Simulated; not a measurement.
# S8Lu4Cd2, PBE: a self-consistent calculation at fixed positions

Program: an electronic-structure code (development build), plane waves with its own PAW datasets. The cell is disordered. It was generated, and needn't be a real material.

## Input

Lengths are in Å, energies in eV and positions fractional. Keys for the starting density, mixing and convergence are left out.

```yaml
crystal:
  lattice:
    - [6.06846, -0.399616, -0.049453]
    - [-0.400589, 7.651596, -0.485065]
    - [-2.236002, -0.08418, 7.843516]
  atoms:
    - { symbol: S, position: [0.561528, 0.368331, 0.089518] }
    - { symbol: S, position: [0.302929, 0.98677, 0.099193] }
    - { symbol: S, position: [0.598679, 0.885599, 0.33565] }
    - { symbol: S, position: [0.717405, 0.921003, 0.951185] }
    - { symbol: S, position: [0.784182, 0.294752, 0.692128] }
    - { symbol: S, position: [0.156739, 0.271188, 0.094581] }
    - { symbol: S, position: [0.462753, 0.075022, 0.712626] }
    - { symbol: S, position: [0.289187, 0.821932, 0.825805] }
    - { symbol: Lu, position: [0.361977, 0.45597, 0.725575] }
    - { symbol: Lu, position: [0.958871, 0.59596, 0.969227] }
    - { symbol: Lu, position: [0.140678, 0.756368, 0.414102] }
    - { symbol: Lu, position: [0.919406, 0.2279, 0.369453] }
    - { symbol: Cd, position: [0.586254, 0.538358, 0.405703] }
    - { symbol: Cd, position: [0.885497, 0.953735, 0.668796] }
kpoints:
  mp_grid: { grid: [3, 3, 3], shift: [0.5, 0.0, 0.5] }
magnetization:
  spin_polarized: false
scf:
  occupations: { method: fermi_dirac }
  lower_state_search: "off"
hamiltonian:
  pseudopotentials: { kind: paw }
  xc: pbe
basis:
  ecutwfc: 420
```

## Result

- Free energy: -82656.8882 eV per cell, -5904.0634 eV per atom (its zero depends on the PAW datasets)
- Energy extrapolated to zero smearing: -82656.7244 eV per cell
- Valence electrons: 188
- k-points at the start of the run: 14
- Spin: not polarised

Electrons near each atom are the smooth valence density's integral over a sphere (radii in Å: S 1.32, Lu 1.40, Cd 1.40). The spheres may overlap, only waves up to 11 Å⁻¹ are summed, and the values aren't ionic charges.

| Atom | Electrons |
|---|---|
| S 1 | 5.16 |
| S 2 | 5.10 |
| S 3 | 5.18 |
| S 4 | 5.12 |
| S 5 | 5.19 |
| S 6 | 5.14 |
| S 7 | 5.15 |
| S 8 | 5.24 |
| Lu 9 | 22.64 |
| Lu 10 | 22.62 |
| Lu 11 | 22.59 |
| Lu 12 | 22.58 |
| Cd 13 | 18.65 |
| Cd 14 | 18.66 |

Long-wave Fourier components of the smooth valence density, as its integral over the cell times exp(-iG·r), in electrons:

| h k l | d, Å | Re | Im |
|---|---|---|---|
| 0 0 1 | 7.794 | -26.2 | 7.31 |
| 0 1 0 | 7.591 | -22.3 | 11.3 |
| 1 0 0 | 5.781 | 25.2 | 3.13 |
| 0 1 -1 | 5.713 | -5.19 | 1.52 |
| 1 0 -1 | 5.462 | -4.80 | 7.06 |
| 0 1 1 | 5.199 | -10.7 | 0.82 |
| 1 -1 0 | 4.941 | 3.35 | 2.75 |
| 1 -1 -1 | 4.577 | -6.63 | -40.7 |
| 1 1 0 | 4.319 | 32.8 | 18.8 |
| 1 1 -1 | 4.302 | -11.9 | 12.2 |
| 1 0 1 | 4.108 | 9.34 | -12.3 |
| 0 0 2 | 3.897 | 2.59 | 32.8 |
| 1 -1 1 | 3.860 | -19.4 | 1.95 |
| 0 2 0 | 3.796 | 11.1 | 3.26 |

This state isn't known to be the ground state.
